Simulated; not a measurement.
# Na2Pr2Ge2, r2SCAN: a self-consistent calculation at fixed positions

Program: an electronic-structure code (development build), plane waves with its own PAW datasets. The cell is a known structure type with other elements put in, at an estimated volume. It was generated, and needn't be a real material.

## Input

Lengths are in Å, energies in eV and positions fractional. Keys for the starting density, mixing and convergence are left out.

```yaml
crystal:
  lattice:
    - [4.316954, 0.0, 0.0]
    - [0.0, 4.316954, 0.0]
    - [0.0, 0.0, 8.254326]
  atoms:
    - { symbol: Na, position: [0.75, 0.25, 0.0] }
    - { symbol: Na, position: [0.25, 0.75, 0.0] }
    - { symbol: Pr, position: [0.25, 0.25, 0.65] }
    - { symbol: Pr, position: [0.75, 0.75, 0.35] }
    - { symbol: Ge, position: [0.25, 0.25, 0.222] }
    - { symbol: Ge, position: [0.75, 0.75, 0.778] }
kpoints:
  mp_grid: { grid: [4, 4, 2], shift: [0.0, 0.0, 0.0] }
magnetization:
  spin_polarized: false
scf:
  occupations: { method: cold, width: 0.0577 }
  lower_state_search: standard
hamiltonian:
  pseudopotentials: { kind: paw }
  xc: r2scan
basis:
  ecutwfc: 500
```

## Result

- Free energy: -25479.3207 eV per cell, -4246.5535 eV per atom (its zero depends on the PAW datasets)
- Energy extrapolated to zero smearing: -25479.3208 eV per cell
- Valence electrons: 72
- k-points at the start of the run: 12
- Spin: not polarised

Electrons near each atom are the smooth valence density's integral over a sphere (radii in Å: Na 1.40, Pr 1.40, Ge 1.40). The spheres may overlap, only waves up to 11 Å⁻¹ are summed, and the values aren't ionic charges.

| Atom | Electrons |
|---|---|
| Na 1 | 8.42 |
| Na 2 | 8.42 |
| Pr 3 | 10.31 |
| Pr 4 | 10.31 |
| Ge 5 | 12.99 |
| Ge 6 | 12.99 |

Long-wave Fourier components of the smooth valence density, as its integral over the cell times exp(-iG·r), in electrons:

| h k l | d, Å | Re | Im |
|---|---|---|---|
| 0 0 1 | 8.254 | 8.27 | 0.00 |
| 0 0 2 | 4.127 | -11.6 | 0.00 |
| 0 1 1 | 3.825 | -9.93 | 0.00 |
| 0 1 -1 | 3.825 | 9.93 | 0.00 |
| 1 0 1 | 3.825 | -9.93 | 0.00 |
| 1 0 -1 | 3.825 | 9.93 | 0.00 |
| 1 1 0 | 3.053 | -17.4 | 0.00 |
| 1 -1 0 | 3.053 | 17.4 | 0.00 |
| 0 1 2 | 2.983 | -17.3 | 0.00 |
| 0 1 -2 | 2.983 | 17.3 | 0.00 |
| 1 0 2 | 2.983 | -17.3 | 0.00 |
| 1 0 -2 | 2.983 | 17.3 | 0.00 |
| 1 1 1 | 2.863 | 15.9 | 0.00 |
| 1 1 -1 | 2.863 | 15.9 | 0.00 |

This state isn't known to be the ground state.
